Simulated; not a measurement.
# Y2Si4Rh4, a composed functional: a self-consistent calculation at fixed positions

Program: an electronic-structure code (development build), plane waves with its own PAW datasets. The cell is strained, with displaced atoms. It was generated, and needn't be a real material.

## Input

Lengths are in Å, energies in eV and positions fractional. Keys for the starting density, mixing and convergence are left out.

```yaml
crystal:
  lattice:
    - [0.118593, 8.120894, -0.072259]
    - [3.922778, 0.059297, 0.040676]
    - [1.940987, 2.104328, -4.95601]
  atoms:
    - { symbol: "Y", position: [0.0088, 0.004479, 0.017869] }
    - { symbol: "Y", position: [0.530625, 0.996758, 0.98547] }
    - { symbol: Si, position: [0.231681, 0.376992, 0.191879] }
    - { symbol: Si, position: [0.694274, 0.341179, 0.251602] }
    - { symbol: Si, position: [0.323916, 0.603426, 0.780255] }
    - { symbol: Si, position: [0.836089, 0.615842, 0.716995] }
    - { symbol: Rh, position: [0.375779, 0.224702, 0.52991] }
    - { symbol: Rh, position: [0.877249, 0.258957, 0.510714] }
    - { symbol: Rh, position: [0.128855, 0.761256, 0.515616] }
    - { symbol: Rh, position: [0.654854, 0.719521, 0.517705] }
kpoints:
  mp_grid: { grid: [3, 5, 4], shift: [0.5, 0.0, 0.5] }
magnetization:
  spin_polarized: false
scf:
  occupations: { method: gaussian, width: 0.0379 }
  lower_state_search: "off"
hamiltonian:
  pseudopotentials: { kind: paw }
  xc: { exchange: pbe, correlation: lda }
basis:
  ecutwfc: 420
```

## Result

- Free energy: -36204.1767 eV per cell, -3620.4177 eV per atom (its zero depends on the PAW datasets)
- Energy extrapolated to zero smearing: -36204.1751 eV per cell
- Valence electrons: 106
- k-points at the start of the run: 30
- Spin: not polarised

Electrons near each atom are the smooth valence density's integral over a sphere (radii in Å: Y 1.40, Si 1.40, Rh 1.40). The spheres may overlap, only waves up to 11 Å⁻¹ are summed, and the values aren't ionic charges.

| Atom | Electrons |
|---|---|
| Y 1 | 8.94 |
| Y 2 | 8.98 |
| Si 3 | 3.93 |
| Si 4 | 3.90 |
| Si 5 | 4.23 |
| Si 6 | 4.89 |
| Rh 7 | 16.61 |
| Rh 8 | 16.90 |
| Rh 9 | 16.60 |
| Rh 10 | 16.88 |

Long-wave Fourier components of the smooth valence density, as its integral over the cell times exp(-iG·r), in electrons:

| h k l | d, Å | Re | Im |
|---|---|---|---|
| 1 0 0 | 7.464 | 1.73 | 2.48 |
| 1 0 1 | 5.172 | -1.53 | -4.34 |
| 0 0 1 | 4.957 | -39.6 | 6.55 |
| 2 0 1 | 3.780 | 11.6 | -3.72 |
| 2 0 0 | 3.732 | 2.73 | -0.83 |
| 0 1 0 | 3.672 | 7.75 | -0.64 |
| 0 1 1 | 3.620 | 8.31 | -1.07 |
| 1 0 -1 | 3.538 | -2.66 | 0.04 |
| 1 1 1 | 3.509 | 0.77 | 1.09 |
| 1 -1 0 | 3.453 | 1.24 | -4.64 |
| 1 1 0 | 3.157 | -0.73 | -1.42 |
| 1 -1 -1 | 3.053 | -1.86 | 6.99 |
| 2 1 1 | 2.863 | -27.1 | 4.38 |
| 2 -1 0 | 2.779 | -26.1 | 2.96 |

This state isn't known to be the ground state.
